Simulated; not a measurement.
# Sr4S4, r2SCAN: a self-consistent calculation at fixed positions

Program: an electronic-structure code (development build), plane waves with its own PAW datasets. The cell is disordered. It was generated, and needn't be a real material. It carries a charge of +1 e.

## Input

Lengths are in Å, energies in eV and positions fractional. Keys for the starting density, mixing and convergence are left out.

```yaml
crystal:
  lattice:
    - [6.768702, -0.953443, -0.767442]
    - [0.012689, 5.63838, 0.484916]
    - [0.398524, -0.075992, 6.320673]
  atoms:
    - { symbol: Sr, position: [0.738317, 0.714254, 0.236818] }
    - { symbol: Sr, position: [0.360602, 0.522481, 0.845582] }
    - { symbol: Sr, position: [0.969499, 0.870494, 0.741048] }
    - { symbol: Sr, position: [0.408032, 0.134249, 0.320205] }
    - { symbol: S, position: [0.663225, 0.207891, 0.753817] }
    - { symbol: S, position: [0.213182, 0.612209, 0.387336] }
    - { symbol: S, position: [0.929308, 0.317153, 0.025045] }
    - { symbol: S, position: [0.91829, 0.309379, 0.461799] }
kpoints:
  mp_grid: { grid: [3, 3, 3], shift: [0.5, 0.5, 0.5] }
magnetization:
  spin_polarized: false
scf:
  occupations: { method: fermi_dirac }
  lower_state_search: "off"
hamiltonian:
  pseudopotentials: { kind: paw }
  xc: r2scan
total_charge: 1
basis:
  ecutwfc: 500
```

## Result

- Free energy: -17856.8802 eV per cell, -2232.1100 eV per atom (its zero depends on the PAW datasets)
- Energy extrapolated to zero smearing: -17856.7917 eV per cell
- Valence electrons: 63
- k-points at the start of the run: 14
- Spin: not polarised

Electrons near each atom are the smooth valence density's integral over a sphere (radii in Å: Sr 1.40, S 1.32). The spheres may overlap, only waves up to 11 Å⁻¹ are summed, and the values aren't ionic charges.

| Atom | Electrons |
|---|---|
| Sr 1 | 7.96 |
| Sr 2 | 7.97 |
| Sr 3 | 7.96 |
| Sr 4 | 7.94 |
| S 5 | 5.15 |
| S 6 | 5.20 |
| S 7 | 5.15 |
| S 8 | 5.18 |

Long-wave Fourier components of the smooth valence density, as the integral over the cell of the density times exp(-iG·r), in electrons:

| h k l | d, Å | Re | Im |
|---|---|---|---|
| 1 0 0 | 6.801 | 3.08 | 3.08 |
| 0 0 1 | 6.312 | -2.39 | -0.80 |
| 0 1 0 | 5.586 | -5.12 | -2.33 |
| 1 0 -1 | 4.715 | -1.63 | -1.88 |
| 1 -1 0 | 4.654 | 0.11 | 1.18 |
| 1 0 1 | 4.542 | -0.30 | 6.28 |
| 0 1 1 | 4.331 | -2.82 | 1.09 |
| 0 1 -1 | 4.050 | -4.19 | 0.14 |
| 1 1 0 | 4.043 | 1.27 | 7.60 |
| 1 -1 -1 | 3.902 | 8.05 | 1.95 |
| 1 -1 1 | 3.607 | 0.89 | 5.45 |
| 1 1 1 | 3.446 | -7.39 | 15.5 |
| 2 0 0 | 3.400 | 0.25 | 12.3 |
| 1 1 -1 | 3.364 | 11.5 | -17.5 |

This state isn't known to be the ground state.
